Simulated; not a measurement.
# Cd4Sr4O2, r2SCAN with spin-orbit coupling: a self-consistent calculation at fixed positions

Program: an electronic-structure code (development build), plane waves with its own PAW datasets. The cell is a known structure type with other elements put in, at an estimated volume. It was generated, and needn't be a real material.

## Input

Lengths are in Å, energies in eV and positions fractional. Keys for the starting density, mixing and convergence are left out.

```yaml
crystal:
  lattice:
    - [0.0, 0.0, 5.836484]
    - [6.68156, 0.0, 0.0]
    - [3.34078, 5.838917, -2.918242]
  atoms:
    - { symbol: Cd, position: [0.84922, 0.29914, 0.69844] }
    - { symbol: Cd, position: [0.15078, 0.70086, 0.30156] }
    - { symbol: Cd, position: [0.65078, 0.99758, 0.30156] }
    - { symbol: Cd, position: [0.34922, 0.00242, 0.69844] }
    - { symbol: Sr, position: [0.59013, 0.58214, 0.18026] }
    - { symbol: Sr, position: [0.40987, 0.41786, 0.81974] }
    - { symbol: Sr, position: [0.90987, 0.7624, 0.81974] }
    - { symbol: Sr, position: [0.09013, 0.2376, 0.18026] }
    - { symbol: O, position: [0.25, 0.5, 0.0] }
    - { symbol: O, position: [0.75, 0.5, 0.0] }
kpoints:
  mp_grid: { grid: [4, 3, 3], shift: [0.0, 0.0, 0.5] }
magnetization:
  noncollinear: true
  spin_orbit: true
scf:
  occupations: { method: fermi_dirac }
hamiltonian:
  pseudopotentials: { kind: paw_fr }
  xc: r2scan
basis:
  ecutwfc: 500
```

## Result

- Free energy: -48383.0839 eV per cell, -4838.3084 eV per atom (its zero depends on the PAW datasets)
- Energy extrapolated to zero smearing: -48383.0165 eV per cell
- Valence electrons: 132
- k-points at the start of the run: 14
- Spin: spinor wavefunctions, with every site's spin moment under 0.01 μB

Electrons near each atom are the smooth valence density's integral over a sphere (radii in Å: Cd 1.40, Sr 1.40, O 0.95). The spheres may overlap, only waves up to 11 Å⁻¹ are summed, and the values aren't ionic charges.

| Atom | Electrons |
|---|---|
| Cd 1 | 18.77 |
| Cd 2 | 18.77 |
| Cd 3 | 18.77 |
| Cd 4 | 18.77 |
| Sr 5 | 8.44 |
| Sr 6 | 8.44 |
| Sr 7 | 8.44 |
| Sr 8 | 8.44 |
| O 9 | 5.88 |
| O 10 | 5.88 |

Long-wave Fourier components of the smooth valence density, as its integral over the cell times exp(-iG·r), in electrons:

| h k l | d, Å | Re | Im |
|---|---|---|---|
| 0 0 1 | 5.839 | 1.98 | 0.00 |
| 0 1 0 | 5.799 | 1.07 | 0.00 |
| 0 1 1 | 5.799 | 1.07 | 0.00 |
| 1 1 1 | 3.512 | 27.4 | 0.00 |
| 1 1 -1 | 3.512 | -27.4 | 0.00 |
| 1 -1 0 | 3.512 | -27.4 | 0.00 |
| 1 -1 -2 | 3.512 | 27.4 | 0.00 |
| 0 1 2 | 3.363 | -41.5 | 0.00 |
| 0 1 -1 | 3.363 | -41.5 | 0.00 |
| 0 2 1 | 3.341 | -18.6 | 0.00 |
| 0 0 2 | 2.920 | -44.4 | 0.00 |
| 2 0 -1 | 2.918 | 61.7 | 0.00 |
| 0 2 0 | 2.900 | 9.90 | 0.00 |
| 0 2 2 | 2.900 | 9.90 | 0.00 |

This state isn't known to be the ground state.
